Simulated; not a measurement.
# IrLa2B8, PBE with spin-orbit coupling: a self-consistent calculation at fixed positions

Program: an electronic-structure code (development build), plane waves with its own PAW datasets. The cell is a known structure type with other elements put in, at an estimated volume. It was generated, and needn't be a real material.

## Input

Lengths are in Å, energies in eV and positions fractional. Keys for the starting density, mixing and convergence are left out.

```yaml
crystal:
  lattice:
    - [3.677535, 0.0, 0.0]
    - [0.0, 3.677535, 0.0]
    - [0.0, 0.0, 9.621294]
  atoms:
    - { symbol: Ir, position: [0.0, 0.0, 0.5] }
    - { symbol: La, position: [0.0, 0.0, 0.80526] }
    - { symbol: La, position: [0.0, 0.0, 0.19474] }
    - { symbol: B, position: [0.5, 0.0, 0.0] }
    - { symbol: B, position: [0.0, 0.5, 0.0] }
    - { symbol: B, position: [0.0, 0.5, 0.61836] }
    - { symbol: B, position: [0.5, 0.0, 0.61836] }
    - { symbol: B, position: [0.0, 0.5, 0.38164] }
    - { symbol: B, position: [0.5, 0.0, 0.38164] }
    - { symbol: B, position: [0.5, 0.5, 0.80366] }
    - { symbol: B, position: [0.5, 0.5, 0.19634] }
kpoints:
  mp_grid: { grid: [5, 5, 2], shift: [0.0, 0.0, 0.0] }
magnetization:
  noncollinear: true
  spin_orbit: true
scf:
  occupations: { method: fermi_dirac, width: 0.0213 }
hamiltonian:
  pseudopotentials: { kind: paw_fr }
  xc: pbe
basis:
  ecutwfc: 420
```

## Result

- Free energy: -25712.8596 eV per cell, -2337.5327 eV per atom (its zero depends on the PAW datasets)
- Energy extrapolated to zero smearing: -25712.8547 eV per cell
- Valence electrons: 63
- k-points at the start of the run: 12
- Spin: spinor wavefunctions, with every site's spin moment under 0.01 μB

Electrons near each atom are the smooth valence density's integral over a sphere (radii in Å: Ir 1.40, La 1.40, B 1.15). The spheres may overlap, only waves up to 11 Å⁻¹ are summed, and the values aren't ionic charges.

| Atom | Electrons |
|---|---|
| Ir 1 | 16.81 |
| La 2 | 8.80 |
| La 3 | 8.80 |
| B 4 | 2.39 |
| B 5 | 2.39 |
| B 6 | 2.74 |
| B 7 | 2.74 |
| B 8 | 2.74 |
| B 9 | 2.74 |
| B 10 | 2.43 |
| B 11 | 2.43 |

Long-wave Fourier components of the smooth valence density, as its integral over the cell times exp(-iG·r), in electrons:

| h k l | d, Å | Re | Im |
|---|---|---|---|
| 0 0 1 | 9.621 | -10.1 | 0.00 |
| 0 0 2 | 4.811 | 3.93 | 0.00 |
| 0 1 0 | 3.678 | 19.5 | 0.00 |
| 1 0 0 | 3.678 | 19.5 | 0.00 |
| 0 1 1 | 3.435 | -8.79 | 0.00 |
| 0 1 -1 | 3.435 | -8.79 | 0.00 |
| 1 0 1 | 3.435 | -8.79 | 0.00 |
| 1 0 -1 | 3.435 | -8.79 | 0.00 |
| 0 0 3 | 3.207 | -14.3 | 0.00 |
| 0 1 2 | 2.922 | 5.62 | 0.00 |
| 0 1 -2 | 2.922 | 5.62 | 0.00 |
| 1 0 2 | 2.922 | 5.62 | 0.00 |
| 1 0 -2 | 2.922 | 5.62 | 0.00 |
| 1 1 0 | 2.600 | 10.6 | 0.00 |

This state isn't known to be the ground state.
